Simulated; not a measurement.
# Ag2O2Se2La2, BLYP: a self-consistent calculation at fixed positions

Program: an electronic-structure code (development build), plane waves with its own PAW datasets. The cell is a known structure type with other elements put in, then strained and with its atoms displaced. It was generated, and needn't be a real material.

## Input

Lengths are in Å, energies in eV and positions fractional. Keys for the starting density, mixing and convergence are left out.

```yaml
crystal:
  lattice:
    - [4.135214, -0.010264, -0.00646]
    - [-0.010264, 4.140406, 0.037306]
    - [-0.014419, 0.083262, 9.048258]
  atoms:
    - { symbol: Ag, position: [0.741912, 0.258038, 0.500083] }
    - { symbol: Ag, position: [0.24467, 0.736808, 0.506828] }
    - { symbol: O, position: [0.744565, 0.248664, 0.007528] }
    - { symbol: O, position: [0.249882, 0.738979, 0.003246] }
    - { symbol: Se, position: [0.263271, 0.234124, 0.682299] }
    - { symbol: Se, position: [0.74791, 0.774607, 0.309472] }
    - { symbol: La, position: [0.276044, 0.234885, 0.135951] }
    - { symbol: La, position: [0.743714, 0.735556, 0.863635] }
kpoints:
  mp_grid: { grid: [4, 4, 2], shift: [0.0, 0.0, 0.0] }
magnetization:
  spin_polarized: false
scf:
  occupations: { method: fermi_dirac, width: 0.0666 }
  lower_state_search: "off"
hamiltonian:
  pseudopotentials: { kind: paw }
  xc: blyp
basis:
  ecutwfc: 420
```

## Result

- Free energy: -39859.2190 eV per cell, -4982.4024 eV per atom (its zero depends on the PAW datasets)
- Energy extrapolated to zero smearing: -39859.2190 eV per cell
- Valence electrons: 104
- k-points at the start of the run: 20
- Spin: not polarised

Electrons near each atom are the smooth valence density's integral over a sphere (radii in Å: Ag 1.40, O 0.95, Se 1.40, La 1.40). The spheres may overlap, only waves up to 11 Å⁻¹ are summed, and the values aren't ionic charges.

| Atom | Electrons |
|---|---|
| Ag 1 | 18.20 |
| Ag 2 | 18.19 |
| O 3 | 5.72 |
| O 4 | 5.71 |
| Se 5 | 15.21 |
| Se 6 | 15.15 |
| La 7 | 8.28 |
| La 8 | 8.21 |

Long-wave Fourier components of the smooth valence density, as its integral over the cell times exp(-iG·r), in electrons:

| h k l | d, Å | Re | Im |
|---|---|---|---|
| 0 0 1 | 9.047 | -23.6 | 0.06 |
| 0 0 2 | 4.524 | 21.7 | -3.08 |
| 0 1 0 | 4.140 | 0.98 | -0.14 |
| 1 0 0 | 4.135 | -2.95 | 0.10 |
| 0 1 1 | 3.791 | 14.1 | -0.87 |
| 1 0 -1 | 3.765 | -15.5 | 0.81 |
| 1 0 1 | 3.756 | 15.1 | 0.32 |
| 0 1 -1 | 3.739 | -13.2 | 2.10 |
| 0 1 2 | 3.082 | -27.3 | -1.19 |
| 1 0 -2 | 3.057 | 25.3 | -1.92 |
| 1 0 2 | 3.047 | -24.3 | 0.23 |
| 0 1 -2 | 3.027 | 18.9 | -0.50 |
| 0 0 3 | 3.016 | -2.67 | 2.29 |
| 1 -1 0 | 2.933 | -5.03 | -1.81 |

This state isn't known to be the ground state.
